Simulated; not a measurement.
# B3NaBa4N6, PBE: a self-consistent calculation at fixed positions

Program: an electronic-structure code (development build), plane waves with its own PAW datasets. The cell is a slab in vacuum. It was generated, and needn't be a real material.

## Input

Lengths are in Å, energies in eV and positions fractional. Keys for the starting density, mixing and convergence are left out.

```yaml
crystal:
  lattice:
    - [6.788978, 0.0, 0.0]
    - [0.572983, 10.955247, 0.0]
    - [0.0, 0.0, 19.2395134]
  atoms:
    - { symbol: B, position: [0.712797, 0.085569, 0.55662393] }
    - { symbol: B, position: [0.380202, 0.841094, 0.47329368] }
    - { symbol: B, position: [0.379031, 0.331889, 0.47459659] }
    - { symbol: Na, position: [0.719287, 0.583385, 0.55761882] }
    - { symbol: Ba, position: [0.223304, 0.093068, 0.556467] }
    - { symbol: Ba, position: [0.223834, 0.5852, 0.55820089] }
    - { symbol: Ba, position: [0.888222, 0.837164, 0.47555986] }
    - { symbol: Ba, position: [0.878054, 0.335794, 0.47659047] }
    - { symbol: "N", position: [0.829556, 0.086031, 0.50204834] }
    - { symbol: "N", position: [0.268629, 0.923781, 0.44613647] }
    - { symbol: "N", position: [0.934475, 0.590242, 0.45095692] }
    - { symbol: "N", position: [0.499518, 0.747012, 0.50421438] }
    - { symbol: "N", position: [0.274777, 0.252895, 0.44179912] }
    - { symbol: "N", position: [0.501778, 0.418246, 0.50549328] }
kpoints:
  mp_grid: { grid: [3, 2, 1], shift: [0.0, 0.5, 0.0] }
magnetization:
  spin_polarized: false
scf:
  occupations: { method: gaussian, width: 0.014 }
  lower_state_search: "off"
hamiltonian:
  pseudopotentials: { kind: paw }
  xc: pbe
efield:
  axis: 3
  dipole_correction: true
  amplitude: -0.15
basis:
  ecutwfc: 420
```

## Result

- Free energy: -28055.4149 eV per cell, -2003.9582 eV per atom (its zero depends on the PAW datasets)
- Energy extrapolated to zero smearing: -28055.4141 eV per cell
- Valence electrons: 88
- k-points at the start of the run: 3
- Spin: not polarised

Electrons near each atom are the smooth valence density's integral over a sphere (radii in Å: B 1.15, Na 1.40, Ba 1.40, N 1.02). The spheres may overlap, only waves up to 11 Å⁻¹ are summed, and the values aren't ionic charges.

| Atom | Electrons |
|---|---|
| B 1 | 3.40 |
| B 2 | 4.45 |
| B 3 | 4.23 |
| Na 4 | 8.33 |
| Ba 5 | 7.33 |
| Ba 6 | 7.38 |
| Ba 7 | 7.35 |
| Ba 8 | 7.36 |
| N 9 | 5.01 |
| N 10 | 5.02 |
| N 11 | 4.39 |
| N 12 | 4.84 |
| N 13 | 4.94 |
| N 14 | 4.86 |

Long-wave Fourier components of the smooth valence density, as its integral over the cell times exp(-iG·r), in electrons:

| h k l | d, Å | Re | Im |
|---|---|---|---|
| 0 0 1 | 19.239 | -83.2 | 2.31 |
| 0 1 0 | 10.955 | -5.00 | 2.24 |
| 0 0 2 | 9.620 | 70.1 | -3.39 |
| 0 1 1 | 9.520 | 3.66 | -4.31 |
| 0 1 -1 | 9.520 | 5.76 | -0.03 |
| 0 1 2 | 7.229 | -1.96 | 5.91 |
| 0 1 -2 | 7.229 | -5.82 | -2.05 |
| 1 0 0 | 6.780 | 3.46 | -0.98 |
| 0 0 3 | 6.413 | -52.1 | 2.83 |
| 1 0 1 | 6.394 | -3.91 | -2.08 |
| 1 0 -1 | 6.394 | -2.32 | 2.51 |
| 1 1 0 | 5.905 | -1.22 | -7.87 |
| 1 1 1 | 5.645 | 1.24 | 9.45 |
| 1 1 -1 | 5.645 | 0.05 | 5.43 |

This state isn't known to be the ground state.
